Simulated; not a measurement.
# Ba2Ti2O6, r2SCAN: a self-consistent calculation at fixed positions

Program: an electronic-structure code (development build), plane waves with its own PAW datasets. The cell matches entry 9014273 of the Crystallography Open Database, at 0.977 times its volume per atom.

## Input

Lengths are in Å, energies in eV and positions fractional. Keys for the starting density, mixing and convergence are left out.

```yaml
crystal:
  lattice:
    - [3.95502094, 3.95502094, 0.0]
    - [3.95502094, -3.95502094, 0.0]
    - [0.0, 0.0, 3.99471006]
  atoms:
    - { symbol: Ba, position: [0.0, 0.0, 0.0] }
    - { symbol: Ba, position: [0.5, 0.5, 0.0] }
    - { symbol: Ti, position: [0.0, 0.5, 0.265] }
    - { symbol: Ti, position: [0.5, 0.0, 0.265] }
    - { symbol: O, position: [0.0, 0.5, 0.977] }
    - { symbol: O, position: [0.5, 0.0, 0.977] }
    - { symbol: O, position: [0.25, 0.25, 0.236] }
    - { symbol: O, position: [0.75, 0.75, 0.236] }
    - { symbol: O, position: [0.25, 0.75, 0.236] }
    - { symbol: O, position: [0.75, 0.25, 0.236] }
kpoints:
  mp_grid: { grid: [3, 3, 5], shift: [0.5, 0.5, 0.0] }
magnetization:
  spin_polarized: true
scf:
  occupations: { method: fermi_dirac }
hamiltonian:
  pseudopotentials: { kind: paw }
  xc: r2scan
basis:
  ecutwfc: 500
```

## Result

- Free energy: -20329.3571 eV per cell, -2032.9357 eV per atom (its zero depends on the PAW datasets)
- Energy extrapolated to zero smearing: -20329.3571 eV per cell
- Valence electrons: 80
- k-points at the start of the run: 9
- Spin: collinear, with every site's spin moment under 0.01 μB

Electrons near each atom are the smooth valence density's integral over a sphere (radii in Å: Ba 1.40, Ti 1.40, O 0.95). The spheres may overlap, only waves up to 11 Å⁻¹ are summed, and the values aren't ionic charges.

| Atom | Electrons |
|---|---|
| Ba 1 | 8.02 |
| Ba 2 | 8.02 |
| Ti 3 | 15.61 |
| Ti 4 | 15.61 |
| O 5 | 7.43 |
| O 6 | 7.43 |
| O 7 | 5.95 |
| O 8 | 5.95 |
| O 9 | 5.95 |
| O 10 | 5.95 |

Long-wave Fourier components of the smooth valence density, as its integral over the cell times exp(-iG·r), in electrons:

| h k l | d, Å | Re | Im |
|---|---|---|---|
| 0 0 1 | 3.995 | 20.8 | -37.0 |
| 1 1 0 | 3.955 | -17.0 | 0.00 |
| 1 -1 0 | 3.955 | -17.0 | 0.00 |
| 1 1 1 | 2.811 | -0.82 | 12.9 |
| 1 1 -1 | 2.811 | -0.82 | -12.9 |
| 1 -1 1 | 2.811 | -0.82 | 12.9 |
| 1 -1 -1 | 2.811 | -0.82 | -12.9 |
| 0 2 0 | 2.797 | 11.1 | 0.00 |
| 2 0 0 | 2.797 | 11.1 | 0.00 |
| 0 2 1 | 2.291 | 8.21 | 4.09 |
| 0 2 -1 | 2.291 | 8.21 | -4.09 |
| 2 0 1 | 2.291 | 8.21 | 4.09 |
| 2 0 -1 | 2.291 | 8.21 | -4.09 |
| 0 0 2 | 1.997 | -13.8 | 1.87 |

This state isn't known to be the ground state.
